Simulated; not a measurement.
# SF11AuZr2, r2SCAN: a self-consistent calculation at fixed positions

Program: an electronic-structure code (development build), plane waves with its own PAW datasets. The cell is a known structure type with other elements put in, then strained and with its atoms displaced. It was generated, and needn't be a real material.

## Input

Lengths are in Å, energies in eV and positions fractional. Keys for the starting density, mixing and convergence are left out.

```yaml
crystal:
  lattice:
    - [4.522688, 3.419745, 0.036796]
    - [4.519137, -3.414995, -0.151228]
    - [3.360676, -0.187286, -6.845391]
  atoms:
    - { symbol: S, position: [0.008418, 0.001254, 0.998144] }
    - { symbol: F, position: [0.233622, 0.799443, 0.686143] }
    - { symbol: F, position: [0.194662, 0.772283, 0.316189] }
    - { symbol: F, position: [0.765748, 0.202336, 0.313797] }
    - { symbol: F, position: [0.798683, 0.227259, 0.694935] }
    - { symbol: Au, position: [0.999649, 0.99508, 0.501732] }
    - { symbol: F, position: [0.280134, 0.278797, 0.891635] }
    - { symbol: F, position: [0.721096, 0.726693, 0.109865] }
    - { symbol: F, position: [0.337533, 0.671491, 0.992868] }
    - { symbol: F, position: [0.655257, 0.339496, 0.994043] }
    - { symbol: Zr, position: [0.511085, 0.502977, 0.767002] }
    - { symbol: Zr, position: [0.495024, 0.494576, 0.232169] }
    - { symbol: F, position: [0.255937, 0.263897, 0.347929] }
    - { symbol: F, position: [0.747972, 0.74093, 0.660916] }
    - { symbol: F, position: [0.498415, 0.494556, 0.50658] }
kpoints:
  mp_grid: { grid: [4, 4, 3], shift: [0.5, 0.5, 0.0] }
magnetization:
  spin_polarized: false
scf:
  occupations: { method: fermi_dirac }
  lower_state_search: "off"
hamiltonian:
  pseudopotentials: { kind: paw }
  xc: r2scan
basis:
  ecutwfc: 500
```

## Result

- Free energy: -31372.1589 eV per cell, -2091.4773 eV per atom (its zero depends on the PAW datasets)
- Energy extrapolated to zero smearing: -31372.0040 eV per cell
- Valence electrons: 126
- k-points at the start of the run: 24
- Spin: not polarised

Electrons near each atom are the smooth valence density's integral over a sphere (radii in Å: S 1.32, F 0.96, Au 1.40, Zr 1.40). The spheres may overlap, only waves up to 11 Å⁻¹ are summed, and the values aren't ionic charges.

| Atom | Electrons |
|---|---|
| S 1 | 4.74 |
| F 2 | 6.80 |
| F 3 | 6.77 |
| F 4 | 6.80 |
| F 5 | 6.78 |
| Au 6 | 17.92 |
| F 7 | 6.80 |
| F 8 | 6.79 |
| F 9 | 6.80 |
| F 10 | 6.84 |
| Zr 11 | 11.04 |
| Zr 12 | 10.82 |
| F 13 | 6.82 |
| F 14 | 6.83 |
| F 15 | 6.83 |

Long-wave Fourier components of the smooth valence density, as its integral over the cell times exp(-iG·r), in electrons:

| h k l | d, Å | Re | Im |
|---|---|---|---|
| 0 0 1 | 6.795 | -10.5 | 1.44 |
| 1 0 0 | 5.278 | -8.19 | 0.02 |
| 0 1 0 | 5.146 | -7.76 | 0.35 |
| 0 1 1 | 4.967 | -19.0 | -0.43 |
| 1 0 1 | 4.798 | -20.2 | -0.07 |
| 1 1 1 | 4.466 | -10.5 | -0.27 |
| 1 1 0 | 4.032 | 51.7 | 1.01 |
| 1 0 -1 | 3.735 | -12.9 | 0.74 |
| 0 1 -1 | 3.573 | -12.3 | 0.07 |
| 1 1 2 | 3.490 | -1.63 | 1.12 |
| 1 -1 0 | 3.413 | 31.7 | -1.39 |
| 0 1 2 | 3.398 | 34.7 | -0.17 |
| 0 0 2 | 3.397 | 1.33 | 0.99 |
| 1 0 2 | 3.257 | 32.5 | -1.84 |

This state isn't known to be the ground state.
